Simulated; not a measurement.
# Se8Ni4, PBE with spin-orbit coupling: a self-consistent calculation at fixed positions

Program: an electronic-structure code (development build), plane waves with its own PAW datasets. The cell is a known structure type with other elements put in, at an estimated volume. It was generated, and needn't be a real material.

## Input

Lengths are in Å, energies in eV and positions fractional. Keys for the starting density, mixing and convergence are left out.

```yaml
crystal:
  lattice:
    - [5.449223, 0.0, 0.0]
    - [-2.724612, 4.719171, 0.0]
    - [0.0, 0.0, 8.866086]
  atoms:
    - { symbol: Se, position: [0.83031, 0.66062, 0.25] }
    - { symbol: Se, position: [0.16969, 0.83031, 0.75] }
    - { symbol: Se, position: [0.33938, 0.16969, 0.25] }
    - { symbol: Se, position: [0.16969, 0.33938, 0.75] }
    - { symbol: Se, position: [0.83031, 0.16969, 0.25] }
    - { symbol: Se, position: [0.66062, 0.83031, 0.75] }
    - { symbol: Se, position: [0.0, 0.0, 0.0] }
    - { symbol: Se, position: [0.0, 0.0, 0.5] }
    - { symbol: Ni, position: [0.3333, 0.6667, 0.06161] }
    - { symbol: Ni, position: [0.6666, 0.3333, 0.56161] }
    - { symbol: Ni, position: [0.3333, 0.6667, 0.43839] }
    - { symbol: Ni, position: [0.6667, 0.3334, 0.93839] }
kpoints:
  mp_grid: { grid: [4, 4, 2], shift: [0.0, 0.0, 0.5] }
magnetization:
  noncollinear: true
  spin_orbit: true
scf:
  occupations: { method: fermi_dirac }
hamiltonian:
  pseudopotentials: { kind: paw_fr }
  xc: pbe
basis:
  ecutwfc: 420
```

## Result

- Free energy: -67101.3198 eV per cell, -5591.7766 eV per atom (its zero depends on the PAW datasets)
- Energy extrapolated to zero smearing: -67101.0943 eV per cell
- Valence electrons: 200
- k-points at the start of the run: 10
- Spin: spinor wavefunctions, with every site's spin moment under 0.01 μB

Electrons near each atom are the smooth valence density's integral over a sphere (radii in Å: Se 1.40, Ni 1.38). The spheres may overlap, only waves up to 11 Å⁻¹ are summed, and the values aren't ionic charges.

| Atom | Electrons |
|---|---|
| Se 1 | 14.94 |
| Se 2 | 14.94 |
| Se 3 | 14.94 |
| Se 4 | 14.94 |
| Se 5 | 14.94 |
| Se 6 | 14.94 |
| Se 7 | 14.95 |
| Se 8 | 14.95 |
| Ni 9 | 17.00 |
| Ni 10 | 17.00 |
| Ni 11 | 17.00 |
| Ni 12 | 17.00 |

Long-wave Fourier components of the smooth valence density, as the integral over the cell of the density times exp(-iG·r), in electrons:

| h k l | d, Å | Re | Im |
|---|---|---|---|
| 1 0 0 | 4.719 | 6.60 | -0.01 |
| 0 1 0 | 4.719 | 6.60 | 0.01 |
| 1 -1 0 | 4.719 | 6.60 | -0.01 |
| 0 0 2 | 4.433 | -7.47 | 0.00 |
| 1 0 1 | 4.166 | 3.01 | 0.00 |
| 1 0 -1 | 4.166 | -2.99 | 0.01 |
| 0 1 1 | 4.166 | -3.01 | 0.00 |
| 0 1 -1 | 4.166 | 2.99 | 0.01 |
| 1 -1 1 | 4.166 | -3.00 | 0.01 |
| 1 -1 -1 | 4.166 | 3.00 | -0.01 |
| 1 0 2 | 3.231 | -7.27 | 0.00 |
| 1 0 -2 | 3.231 | -7.26 | -0.01 |
| 0 1 2 | 3.231 | -7.27 | 0.00 |
| 0 1 -2 | 3.231 | -7.26 | 0.01 |

This state isn't known to be the ground state.
